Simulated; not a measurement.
# Al4Nd2, PBE: a self-consistent calculation at fixed positions

Program: an electronic-structure code (development build), plane waves with its own PAW datasets. The cell is a known structure type with other elements put in, at an estimated volume. It was generated, and needn't be a real material.

## Input

Lengths are in Å, energies in eV and positions fractional. Keys for the starting density, mixing and convergence are left out.

```yaml
crystal:
  lattice:
    - [4.36779068, 0.0, 0.0]
    - [-2.18389534, 3.78261847, 0.0]
    - [0.0, 0.0, 8.28566315]
  atoms:
    - { symbol: Al, position: [0.3333, 0.6667, 0.25] }
    - { symbol: Al, position: [0.3333, 0.6667, 0.75] }
    - { symbol: Al, position: [0.6666, 0.3333, 0.25] }
    - { symbol: Al, position: [0.6666, 0.3333, 0.75] }
    - { symbol: Nd, position: [0.0, 0.0, 0.0], spin: 3.0 }
    - { symbol: Nd, position: [0.0, 0.0, 0.5], spin: 3.0 }
kpoints:
  mp_grid: { grid: [5, 5, 2], shift: [0.0, 0.0, 0.5] }
magnetization:
  spin_polarized: true
scf:
  occupations: { method: fermi_dirac }
hamiltonian:
  pseudopotentials: { kind: paw }
  xc: pbe
basis:
  ecutwfc: 420
```

## Result

- Free energy: -16814.2088 eV per cell, -2802.3681 eV per atom (its zero depends on the PAW datasets)
- Energy extrapolated to zero smearing: -16814.0609 eV per cell
- Valence electrons: 40
- k-points at the start of the run: 25 (the crystal's symmetry wasn't imposed)
- Spin: collinear
- Total spin moment of the cell: about 6.9 μB

Electrons near each atom are the smooth valence density's integral over a sphere (radii in Å: Al 1.40, Nd 1.40). The spheres may overlap, only waves up to 11 Å⁻¹ are summed, and the values aren't ionic charges. The spin moments are the program's own, from other spheres that don't overlap.

| Atom | Electrons | Spin moment, μB |
|---|---|---|
| Al 1 | 2.23 | -0.01 |
| Al 2 | 2.23 | -0.01 |
| Al 3 | 2.23 | -0.01 |
| Al 4 | 2.23 | -0.01 |
| Nd 5 | 11.53 | 3.26 |
| Nd 6 | 11.53 | 3.26 |

Long-wave Fourier components of the smooth valence density, as its integral over the cell times exp(-iG·r), in electrons:

| h k l | d, Å | Re | Im |
|---|---|---|---|
| 0 0 2 | 4.143 | 12.9 | 0.00 |
| 0 1 0 | 3.783 | 14.5 | 0.00 |
| 1 0 0 | 3.783 | 14.5 | 0.00 |
| 1 -1 0 | 3.783 | 14.5 | 0.00 |
| 0 1 2 | 2.793 | 12.5 | 0.00 |
| 0 1 -2 | 2.793 | 12.5 | 0.00 |
| 1 0 2 | 2.793 | 12.5 | 0.00 |
| 1 0 -2 | 2.793 | 12.5 | 0.00 |
| 1 -1 2 | 2.793 | 12.5 | 0.00 |
| 1 -1 -2 | 2.793 | 12.5 | 0.00 |
| 1 1 0 | 2.184 | 7.51 | 0.00 |
| 1 -2 0 | 2.184 | 7.51 | 0.00 |
| 2 -1 0 | 2.184 | 7.51 | 0.00 |
| 0 0 4 | 2.071 | 6.81 | 0.00 |

This state isn't known to be the ground state. An open f shell has many self-consistent states, and a run often ends in a higher one.
